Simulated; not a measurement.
# AgNMn3, r2SCANh: a self-consistent calculation at fixed positions

Program: an electronic-structure code (development build), plane waves with its own PAW datasets. The cell matches entry 1509463 of the Crystallography Open Database, at 0.977 times its volume per atom.

## Input

Lengths are in Å, energies in eV and positions fractional. Keys for the starting density, mixing and convergence are left out.

```yaml
crystal:
  lattice:
    - [3.987763, 0.0, 0.0]
    - [0.0, 3.987763, 0.0]
    - [0.0, 0.0, 3.987763]
  atoms:
    - { symbol: Ag, position: [0.0, 0.0, 0.0] }
    - { symbol: "N", position: [0.5, 0.5, 0.5] }
    - { symbol: Mn, position: [0.0, 0.5, 0.5], spin: 4.5 }
    - { symbol: Mn, position: [0.5, 0.0, 0.5], spin: 4.5 }
    - { symbol: Mn, position: [0.5, 0.5, 0.0], spin: 4.5 }
kpoints:
  mp_grid: { grid: [3, 3, 3], shift: [0, 0, 0] }
magnetization:
  spin_polarized: true
scf:
  occupations: { method: fermi_dirac }
hamiltonian:
  pseudopotentials: { kind: paw }
  xc: r2scanh
basis:
  ecutwfc: 500
```

## Result

The hybrid ran on the mesh above. Its free energy and density were then corrected to a 5×5×5 mesh, by adding the change that an r2SCAN run showed between the two meshes.

- Free energy: -19700.0874 eV per cell, -3940.0175 eV per atom (its zero depends on the PAW datasets)
- Valence electrons: 69
- k-points at the start of the run: 4
- Spin: collinear
- Total spin moment of the cell: about 11.0 μB

Electrons near each atom are the smooth valence density's integral over a sphere (radii in Å: Ag 1.40, N 1.02, Mn 1.40). The spheres may overlap, only waves up to 11 Å⁻¹ are summed, and the values aren't ionic charges. The spin moments are the program's own, from other spheres that don't overlap.

| Atom | Electrons | Spin moment, μB |
|---|---|---|
| Ag 1 | 18.32 | -0.03 |
| N 2 | 5.17 | -0.11 |
| Mn 3 | 14.64 | 3.38 |
| Mn 4 | 14.64 | 3.38 |
| Mn 5 | 14.64 | 3.38 |

Long-wave Fourier components of the smooth valence density, as its integral over the cell times exp(-iG·r), in electrons:

| h k l | d, Å | Re | Im |
|---|---|---|---|
| 0 0 1 | 3.988 | -0.98 | 0.00 |
| 0 1 0 | 3.988 | -0.98 | 0.00 |
| 1 0 0 | 3.988 | -0.98 | 0.00 |
| 0 1 1 | 2.820 | 5.28 | 0.00 |
| 0 1 -1 | 2.820 | 5.28 | 0.00 |
| 1 0 1 | 2.820 | 5.28 | 0.00 |
| 1 0 -1 | 2.820 | 5.28 | 0.00 |
| 1 1 0 | 2.820 | 5.28 | 0.00 |
| 1 -1 0 | 2.820 | 5.28 | 0.00 |
| 1 1 1 | 2.302 | 32.9 | 0.00 |
| 1 1 -1 | 2.302 | 32.9 | 0.00 |
| 1 -1 1 | 2.302 | 32.9 | 0.00 |
| 1 -1 -1 | 2.302 | 32.9 | 0.00 |
| 0 0 2 | 1.994 | 32.8 | 0.00 |

This state isn't known to be the ground state.
